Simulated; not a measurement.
# Sb3Be6, PBE: a self-consistent calculation at fixed positions

Program: an electronic-structure code (development build), plane waves with its own PAW datasets. The cell is a known structure type with other elements put in, then strained and with its atoms displaced. It was generated, and needn't be a real material.

## Input

Lengths are in Å, energies in eV and positions fractional. Keys for the starting density, mixing and convergence are left out.

```yaml
crystal:
  lattice:
    - [3.12563, 5.116598, -0.127639]
    - [-2.912976, 4.993822, -0.022537]
    - [-0.060458, -0.049875, 3.413748]
  atoms:
    - { symbol: Sb, position: [0.321772, 0.339113, 0.026035] }
    - { symbol: Sb, position: [0.728493, 0.670923, 0.962506] }
    - { symbol: Be, position: [0.396496, 0.574091, 0.570232] }
    - { symbol: Be, position: [0.60177, 0.016911, 0.506585] }
    - { symbol: Be, position: [0.993352, 0.419568, 0.514114] }
    - { symbol: Be, position: [0.725492, 0.243657, 0.961799] }
    - { symbol: Be, position: [0.268251, 0.970354, 0.993864] }
    - { symbol: Be, position: [0.977404, 0.769171, 0.038676] }
    - { symbol: Sb, position: [0.972691, 0.018298, 0.528741] }
kpoints:
  mp_grid: { grid: [4, 4, 5], shift: [0.0, 0.5, 0.5] }
magnetization:
  spin_polarized: false
scf:
  occupations: { method: fermi_dirac }
  lower_state_search: "off"
hamiltonian:
  pseudopotentials: { kind: paw }
  xc: pbe
basis:
  ecutwfc: 420
```

## Result

- Free energy: -19997.1910 eV per cell, -2221.9101 eV per atom (its zero depends on the PAW datasets)
- Energy extrapolated to zero smearing: -19997.1435 eV per cell
- Valence electrons: 57
- k-points at the start of the run: 40
- Spin: not polarised

Electrons near each atom are the smooth valence density's integral over a sphere (radii in Å: Sb 1.40, Be 1.31). The spheres may overlap, only waves up to 11 Å⁻¹ are summed, and the values aren't ionic charges.

| Atom | Electrons |
|---|---|
| Sb 1 | 13.76 |
| Sb 2 | 13.88 |
| Be 3 | 2.05 |
| Be 4 | 2.38 |
| Be 5 | 2.39 |
| Be 6 | 2.68 |
| Be 7 | 2.26 |
| Be 8 | 3.36 |
| Sb 9 | 13.94 |

Long-wave Fourier components of the smooth valence density, as its integral over the cell times exp(-iG·r), in electrons:

| h k l | d, Å | Re | Im |
|---|---|---|---|
| 1 0 0 | 5.274 | 5.27 | 3.51 |
| 0 1 0 | 5.089 | 0.30 | -0.94 |
| 1 1 0 | 5.051 | -3.61 | 4.54 |
| 0 0 1 | 3.411 | 9.72 | 2.97 |
| 1 -1 0 | 3.016 | 24.4 | 0.09 |
| 2 1 0 | 2.992 | 21.9 | -3.53 |
| 1 0 -1 | 2.925 | -9.09 | -2.34 |
| 1 2 0 | 2.890 | 24.2 | -4.28 |
| 1 1 -1 | 2.865 | -21.1 | 0.78 |
| 0 1 1 | 2.853 | -18.3 | 2.51 |
| 0 1 -1 | 2.815 | -13.2 | 0.26 |
| 1 0 1 | 2.808 | -15.7 | 0.78 |
| 1 1 1 | 2.790 | -16.0 | 2.67 |
| 2 0 0 | 2.637 | -4.86 | 6.97 |

This state isn't known to be the ground state.
